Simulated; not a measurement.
# Ti2Ga2Co4, r2SCAN: a self-consistent calculation at fixed positions

Program: an electronic-structure code (development build), plane waves with its own PAW datasets. The cell is strained, with displaced atoms. It was generated, and needn't be a real material.

## Input

Lengths are in Å, energies in eV and positions fractional. Keys for the starting density, mixing and convergence are left out.

```yaml
crystal:
  lattice:
    - [-2.86162, -0.036535, 3.084694]
    - [2.783173, 0.104647, 3.006247]
    - [0.141182, 5.974902, 0.068112]
  atoms:
    - { symbol: Ti, position: [0.00057, 0.028991, 0.492973] }
    - { symbol: Ti, position: [0.494603, 0.506857, 0.988531] }
    - { symbol: Ga, position: [0.975114, 0.011181, 0.987027] }
    - { symbol: Ga, position: [0.488373, 0.469914, 0.518804] }
    - { symbol: Co, position: [0.015756, 0.519164, 0.25915] }
    - { symbol: Co, position: [0.499034, 0.015652, 0.753539] }
    - { symbol: Co, position: [0.988257, 0.497929, 0.758903] }
    - { symbol: Co, position: [0.509351, 0.006414, 0.277413] }
kpoints:
  mp_grid: { grid: [4, 5, 3], shift: [0.0, 0.5, 0.5] }
magnetization:
  spin_polarized: false
scf:
  occupations: { method: fermi_dirac }
  lower_state_search: "off"
hamiltonian:
  pseudopotentials: { kind: paw }
  xc: r2scan
basis:
  ecutwfc: 500
```

## Result

- Free energy: -33117.9488 eV per cell, -4139.7436 eV per atom (its zero depends on the PAW datasets)
- Energy extrapolated to zero smearing: -33117.8282 eV per cell
- Valence electrons: 118
- k-points at the start of the run: 31
- Spin: not polarised

Electrons near each atom are the smooth valence density's integral over a sphere (radii in Å: Ti 1.40, Ga 1.40, Co 1.39). The spheres may overlap, only waves up to 11 Å⁻¹ are summed, and the values aren't ionic charges.

| Atom | Electrons |
|---|---|
| Ti 1 | 11.21 |
| Ti 2 | 11.11 |
| Ga 3 | 12.45 |
| Ga 4 | 12.59 |
| Co 5 | 16.86 |
| Co 6 | 17.03 |
| Co 7 | 16.98 |
| Co 8 | 16.84 |

Long-wave Fourier components of the smooth valence density, as the integral over the cell of the density times exp(-iG·r), in electrons:

| h k l | d, Å | Re | Im |
|---|---|---|---|
| 0 0 1 | 5.968 | -2.35 | 2.85 |
| 1 0 0 | 4.195 | -0.17 | 0.94 |
| 0 1 0 | 4.081 | 0.06 | -4.43 |
| 1 0 -1 | 3.465 | 6.73 | 3.50 |
| 0 1 1 | 3.452 | 4.08 | 1.68 |
| 1 0 1 | 3.400 | 3.76 | 0.47 |
| 0 1 -1 | 3.291 | -1.31 | 4.03 |
| 1 1 0 | 3.044 | -17.9 | 5.88 |
| 0 0 2 | 2.984 | -17.4 | 8.79 |
| 1 -1 0 | 2.819 | -17.9 | 0.67 |
| 1 1 1 | 2.738 | 5.55 | 0.75 |
| 1 1 -1 | 2.686 | -1.16 | -2.12 |
| 1 -1 -1 | 2.599 | -0.17 | 0.39 |
| 1 -1 1 | 2.502 | 3.47 | 3.72 |

This state isn't known to be the ground state. Spin polarisation was switched off, and a magnetic state may lie much lower.
